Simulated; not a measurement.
# Mg2Cu3O6, PBEsol: a self-consistent calculation at fixed positions

Program: an electronic-structure code (development build), plane waves with its own PAW datasets. The cell is a crystal's, with a point defect. It was generated, and needn't be a real material.

## Input

Lengths are in Å, energies in eV and positions fractional. Keys for the starting density, mixing and convergence are left out.

```yaml
crystal:
  lattice:
    - [4.010104, 0.057508, -0.047482]
    - [0.134425, 9.515645, -0.001926]
    - [-0.037867, -0.000657, 3.287455]
  atoms:
    - { symbol: Mg, position: [0.253163, 0.257327, 0.375816] }
    - { symbol: Mg, position: [0.752268, 0.758168, 0.655393] }
    - { symbol: Cu, position: [0.73757, 0.090972, 0.808365], spin: 1.0 }
    - { symbol: Cu, position: [0.760207, 0.398055, 0.860354], spin: 1.0 }
    - { symbol: Cu, position: [0.232992, 0.911289, 0.176885], spin: -1.0 }
    - { symbol: O, position: [0.730913, 0.258432, 0.436202] }
    - { symbol: O, position: [0.24902, 0.758466, 0.55004] }
    - { symbol: O, position: [0.251183, 0.082909, 0.889689] }
    - { symbol: O, position: [0.220406, 0.403302, 0.858476] }
    - { symbol: O, position: [0.729129, 0.916635, 0.162297] }
    - { symbol: O, position: [0.736288, 0.601906, 0.130808] }
kpoints:
  mp_grid: { grid: [5, 2, 6], shift: [0.0, 0.5, 0.0] }
magnetization:
  spin_polarized: true
scf:
  occupations: { method: gaussian, width: 0.0702 }
hamiltonian:
  pseudopotentials: { kind: paw }
  xc: pbesol
total_charge: 1
basis:
  ecutwfc: 420
```

## Result

- Free energy: -26958.6602 eV per cell, -2450.7873 eV per atom (its zero depends on the PAW datasets)
- Energy extrapolated to zero smearing: -26958.6538 eV per cell
- Valence electrons: 112
- k-points at the start of the run: 30
- Spin: collinear
- Total spin moment of the cell: about -2.0 μB

Electrons near each atom are the smooth valence density's integral over a sphere (radii in Å: Mg 1.40, Cu 1.40, O 0.95). The spheres may overlap, only waves up to 11 Å⁻¹ are summed, and the values aren't ionic charges. The spin moments are the program's own, from other spheres that don't overlap.

| Atom | Electrons | Spin moment, μB |
|---|---|---|
| Mg 1 | 9.51 | 0.00 |
| Mg 2 | 9.35 | 0.00 |
| Cu 3 | 18.66 | -0.10 |
| Cu 4 | 18.74 | -0.05 |
| Cu 5 | 18.98 | -0.17 |
| O 6 | 5.63 | -0.01 |
| O 7 | 5.49 | -0.38 |
| O 8 | 5.58 | -0.04 |
| O 9 | 5.52 | -0.14 |
| O 10 | 5.58 | -0.02 |
| O 11 | 5.28 | -0.90 |

Long-wave Fourier components of the smooth valence density, as its integral over the cell times exp(-iG·r), in electrons:

| h k l | d, Å | Re | Im |
|---|---|---|---|
| 0 1 0 | 9.513 | 16.9 | -11.0 |
| 0 2 0 | 4.756 | 0.57 | 18.4 |
| 1 0 0 | 4.008 | 0.67 | 15.8 |
| 1 1 0 | 3.732 | 8.42 | -11.4 |
| 1 -1 0 | 3.657 | -11.1 | -12.8 |
| 0 0 1 | 3.287 | 15.4 | 11.9 |
| 0 3 0 | 3.171 | 4.06 | -13.9 |
| 1 2 0 | 3.109 | 13.9 | 7.44 |
| 0 1 1 | 3.107 | 16.9 | -13.4 |
| 0 1 -1 | 3.107 | -11.3 | 4.59 |
| 1 -2 0 | 3.023 | -11.9 | -0.50 |
| 0 2 1 | 2.704 | 39.6 | 8.87 |
| 0 2 -1 | 2.704 | 15.7 | 4.42 |
| 1 0 -1 | 2.571 | 31.6 | 7.70 |

This state isn't known to be the ground state.
